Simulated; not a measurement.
# Ag4Pt2Mg2O3SbCr, a composed functional: a self-consistent calculation at fixed positions

Program: an electronic-structure code (development build), plane waves with its own PAW datasets. The cell is a stack of two films. It was generated, and needn't be a real material.

## Input

Lengths are in Å, energies in eV and positions fractional. Keys for the starting density, mixing and convergence are left out.

```yaml
crystal:
  lattice:
    - [4.121213, -0.084604, -0.071153]
    - [-1.193081, 3.872673, 0.030485]
    - [-0.210262, 0.035816, 12.244595]
  atoms:
    - { symbol: Ag, position: [0.084455, 0.699187, 0.287534] }
    - { symbol: Ag, position: [0.772752, 0.090316, 0.607903] }
    - { symbol: Ag, position: [0.770581, 0.065643, 0.125867] }
    - { symbol: Ag, position: [0.437052, 0.374732, 0.445829] }
    - { symbol: Pt, position: [0.452965, 0.411645, 0.201559] }
    - { symbol: Pt, position: [0.102099, 0.725283, 0.527921] }
    - { symbol: Mg, position: [0.057922, 0.745556, 0.037714] }
    - { symbol: Mg, position: [0.797886, 0.087852, 0.363746] }
    - { symbol: O, position: [0.658114, 0.251142, 0.759042] }
    - { symbol: O, position: [0.63476, 0.694363, 0.888672] }
    - { symbol: O, position: [0.181788, 0.740293, 0.751759] }
    - { symbol: Sb, position: [0.149601, 0.280148, 0.897796] }
    - { symbol: Cr, position: [0.723932, 0.765428, 0.750331] }
kpoints:
  mp_grid: { grid: [5, 5, 2], shift: [0.5, 0.5, 0.5] }
magnetization:
  spin_polarized: false
scf:
  occupations: { method: fermi_dirac }
  lower_state_search: "off"
hamiltonian:
  pseudopotentials: { kind: paw }
  xc: { exchange: { pbe: 0.54, rpbe: 0.46 }, correlation: pbe }
basis:
  ecutwfc: 420
```

## Result

- Free energy: -70851.0030 eV per cell, -5450.0772 eV per atom (its zero depends on the PAW datasets)
- Energy extrapolated to zero smearing: -70850.8772 eV per cell
- Valence electrons: 179
- k-points at the start of the run: 25
- Spin: not polarised

Electrons near each atom are the smooth valence density's integral over a sphere (radii in Å: Ag 1.40, Pt 1.40, Mg 1.40, O 0.95, Sb 1.40, Cr 1.40). The spheres may overlap, only waves up to 11 Å⁻¹ are summed, and the values aren't ionic charges.

| Atom | Electrons |
|---|---|
| Ag 1 | 18.36 |
| Ag 2 | 18.50 |
| Ag 3 | 18.38 |
| Ag 4 | 18.31 |
| Pt 5 | 17.14 |
| Pt 6 | 17.03 |
| Mg 7 | 9.24 |
| Mg 8 | 9.29 |
| O 9 | 5.61 |
| O 10 | 5.69 |
| O 11 | 5.54 |
| Sb 12 | 12.99 |
| Cr 13 | 14.57 |

Long-wave Fourier components of the smooth valence density, as its integral over the cell times exp(-iG·r), in electrons:

| h k l | d, Å | Re | Im |
|---|---|---|---|
| 0 0 1 | 12.239 | -15.5 | -11.1 |
| 0 0 2 | 6.120 | -8.95 | -6.30 |
| 0 0 3 | 4.080 | -19.4 | 0.59 |
| 1 0 0 | 3.912 | 11.3 | 14.4 |
| 0 1 0 | 3.847 | 1.12 | 4.57 |
| 1 0 -1 | 3.761 | 15.7 | -0.43 |
| 1 0 1 | 3.693 | -9.07 | 2.80 |
| 0 1 1 | 3.675 | -4.88 | 8.90 |
| 0 1 -1 | 3.665 | 8.42 | -10.3 |
| 1 0 -2 | 3.344 | -16.0 | -11.6 |
| 1 -1 0 | 3.311 | 3.51 | 6.97 |
| 0 1 2 | 3.264 | 3.04 | -30.4 |
| 1 0 2 | 3.250 | 30.9 | -15.0 |
| 0 1 -2 | 3.250 | 2.32 | 13.0 |

This state isn't known to be the ground state.
